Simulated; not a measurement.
# Te8Au8I7Ga, r2SCAN: a self-consistent calculation at fixed positions

Program: an electronic-structure code (development build), plane waves with its own PAW datasets. The cell is a crystal's, with a point defect. It was generated, and needn't be a real material.

## Input

Lengths are in Å, energies in eV and positions fractional. Keys for the starting density, mixing and convergence are left out.

```yaml
crystal:
  lattice:
    - [7.448903, -0.049665, -0.144195]
    - [-0.051778, 7.522151, -0.036]
    - [3.035253, -0.08784, 13.951282]
  atoms:
    - { symbol: Te, position: [0.187046, 0.138201, 0.48667] }
    - { symbol: Te, position: [0.673617, 0.122248, 0.994098] }
    - { symbol: Te, position: [0.077116, 0.620379, 0.256489] }
    - { symbol: Te, position: [0.578107, 0.635364, 0.739383] }
    - { symbol: Te, position: [0.295748, 0.868276, 0.002468] }
    - { symbol: Te, position: [0.811366, 0.872998, 0.50675] }
    - { symbol: Te, position: [0.463941, 0.367009, 0.239734] }
    - { symbol: Te, position: [0.927155, 0.360832, 0.744725] }
    - { symbol: Au, position: [0.353551, 0.143989, 0.115246] }
    - { symbol: Au, position: [0.839909, 0.147723, 0.630164] }
    - { symbol: Au, position: [0.387208, 0.634975, 0.116871] }
    - { symbol: Au, position: [0.893712, 0.665322, 0.633871] }
    - { symbol: Au, position: [0.148608, 0.850432, 0.384438] }
    - { symbol: Au, position: [0.646357, 0.888962, 0.871285] }
    - { symbol: Au, position: [0.083501, 0.36144, 0.363148] }
    - { symbol: Au, position: [0.607876, 0.359007, 0.882365] }
    - { symbol: I, position: [0.001257, 0.066294, 0.194033] }
    - { symbol: I, position: [0.501174, 0.092944, 0.677454] }
    - { symbol: Ga, position: [0.776636, 0.587013, 0.059165] }
    - { symbol: I, position: [0.293298, 0.579964, 0.557388] }
    - { symbol: I, position: [0.492211, 0.911521, 0.303069] }
    - { symbol: I, position: [0.995788, 0.912084, 0.808038] }
    - { symbol: I, position: [0.723962, 0.423347, 0.443817] }
    - { symbol: I, position: [0.223465, 0.398989, 0.937671] }
kpoints:
  mp_grid: { grid: [3, 3, 2], shift: [0.5, 0.0, 0.5] }
magnetization:
  spin_polarized: false
scf:
  occupations: { method: methfessel_paxton, width: 0.051 }
  lower_state_search: "off"
hamiltonian:
  pseudopotentials: { kind: paw }
  xc: r2scan
basis:
  ecutwfc: 500
```

## Result

- Free energy: -217752.6050 eV per cell, -9073.0252 eV per atom (its zero depends on the PAW datasets)
- Energy extrapolated to zero smearing: -217752.6051 eV per cell
- Valence electrons: 412
- k-points at the start of the run: 9
- Spin: not polarised

Electrons near each atom are the smooth valence density's integral over a sphere (radii in Å: Te 1.40, Au 1.40, I 1.40, Ga 1.40). The spheres may overlap, only waves up to 11 Å⁻¹ are summed, and the values aren't ionic charges.

| Atom | Electrons |
|---|---|
| Te 1 | 14.02 |
| Te 2 | 14.23 |
| Te 3 | 14.18 |
| Te 4 | 14.02 |
| Te 5 | 14.03 |
| Te 6 | 14.05 |
| Te 7 | 13.98 |
| Te 8 | 14.09 |
| Au 9 | 17.92 |
| Au 10 | 18.04 |
| Au 11 | 17.86 |
| Au 12 | 17.90 |
| Au 13 | 17.93 |
| Au 14 | 17.96 |
| Au 15 | 17.91 |
| Au 16 | 17.85 |
| I 17 | 15.07 |
| I 18 | 15.15 |
| Ga 19 | 11.47 |
| I 20 | 15.03 |
| I 21 | 15.10 |
| I 22 | 15.12 |
| I 23 | 15.06 |
| I 24 | 15.06 |

Long-wave Fourier components of the smooth valence density, as the integral over the cell of the density times exp(-iG·r), in electrons:

| h k l | d, Å | Re | Im |
|---|---|---|---|
| 0 0 1 | 14.007 | -3.00 | 2.81 |
| 0 1 0 | 7.521 | 6.10 | -3.38 |
| 1 0 0 | 7.309 | -2.45 | 1.00 |
| 1 0 1 | 7.065 | -131 | -7.93 |
| 0 0 2 | 7.003 | -0.57 | -1.50 |
| 0 1 -1 | 6.654 | 4.21 | -10.1 |
| 0 1 1 | 6.599 | 4.56 | -2.34 |
| 1 0 -1 | 6.020 | 16.4 | -5.96 |
| 1 0 2 | 5.630 | -7.58 | -0.11 |
| 1 -1 0 | 5.271 | -3.37 | -1.28 |
| 1 1 0 | 5.212 | 5.37 | 8.01 |
| 1 -1 1 | 5.191 | -13.0 | 3.37 |
| 0 1 -2 | 5.151 | -0.08 | -2.07 |
| 1 1 1 | 5.109 | -6.64 | 3.80 |

This state isn't known to be the ground state.
